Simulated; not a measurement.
# RbHgN3O6, BLYP: a self-consistent calculation at fixed positions

Program: an electronic-structure code (development build), plane waves with its own PAW datasets. The cell is disordered. It was generated, and needn't be a real material.

## Input

Lengths are in Å, energies in eV and positions fractional. Keys for the starting density, mixing and convergence are left out.

```yaml
crystal:
  lattice:
    - [6.057348, -1.049983, 0.232713]
    - [-0.779773, 4.28692, -0.833926]
    - [0.443392, 0.566061, 7.247235]
  atoms:
    - { symbol: Rb, position: [0.221657, 0.820206, 0.185516] }
    - { symbol: Hg, position: [0.396781, 0.843336, 0.69156] }
    - { symbol: "N", position: [0.119402, 0.340212, 0.50556] }
    - { symbol: "N", position: [0.111619, 0.239109, 0.84206] }
    - { symbol: "N", position: [0.721818, 0.463029, 0.635948] }
    - { symbol: O, position: [0.490152, 0.458717, 0.438682] }
    - { symbol: O, position: [0.666566, 0.588446, 0.192241] }
    - { symbol: O, position: [0.476148, 0.404789, 0.862348] }
    - { symbol: O, position: [0.01553, 0.886332, 0.605099] }
    - { symbol: O, position: [0.743791, 0.302419, 0.968611] }
    - { symbol: O, position: [0.720984, 0.200778, 0.372574] }
kpoints:
  mp_grid: { grid: [3, 4, 3], shift: [0.5, 0.5, 0.0] }
magnetization:
  spin_polarized: false
scf:
  occupations: { method: fermi_dirac }
  lower_state_search: "off"
hamiltonian:
  pseudopotentials: { kind: paw }
  xc: blyp
basis:
  ecutwfc: 420
```

## Result

- Free energy: -21657.4880 eV per cell, -1968.8625 eV per atom (its zero depends on the PAW datasets)
- Energy extrapolated to zero smearing: -21657.3034 eV per cell
- Valence electrons: 80
- k-points at the start of the run: 18
- Spin: not polarised

Electrons near each atom are the smooth valence density's integral over a sphere (radii in Å: Rb 1.40, Hg 1.40, N 1.02, O 0.95). The spheres may overlap, only waves up to 11 Å⁻¹ are summed, and the values aren't ionic charges.

| Atom | Electrons |
|---|---|
| Rb 1 | 7.43 |
| Hg 2 | 18.25 |
| N 3 | 4.09 |
| N 4 | 4.08 |
| N 5 | 4.04 |
| O 6 | 5.20 |
| O 7 | 5.13 |
| O 8 | 5.24 |
| O 9 | 5.20 |
| O 10 | 5.14 |
| O 11 | 5.15 |

Long-wave Fourier components of the smooth valence density, as its integral over the cell times exp(-iG·r), in electrons:

| h k l | d, Å | Re | Im |
|---|---|---|---|
| 0 0 1 | 7.221 | -11.0 | 14.8 |
| 1 0 0 | 5.768 | -16.0 | -4.66 |
| 1 0 1 | 4.609 | 11.5 | -3.17 |
| 1 0 -1 | 4.411 | -9.39 | 9.41 |
| 0 1 0 | 4.143 | -4.27 | 2.09 |
| 1 -1 0 | 4.083 | -8.07 | -5.78 |
| 1 -1 1 | 3.771 | -4.47 | -8.02 |
| 0 1 -1 | 3.759 | 0.65 | -10.5 |
| 0 0 2 | 3.610 | -7.83 | -6.79 |
| 0 1 1 | 3.448 | -6.03 | 1.84 |
| 1 -1 -1 | 3.371 | 4.76 | 1.32 |
| 1 0 2 | 3.124 | 2.13 | 5.86 |
| 1 0 -2 | 3.000 | 14.6 | 9.47 |
| 1 1 0 | 2.928 | 19.0 | -15.9 |

This state isn't known to be the ground state.
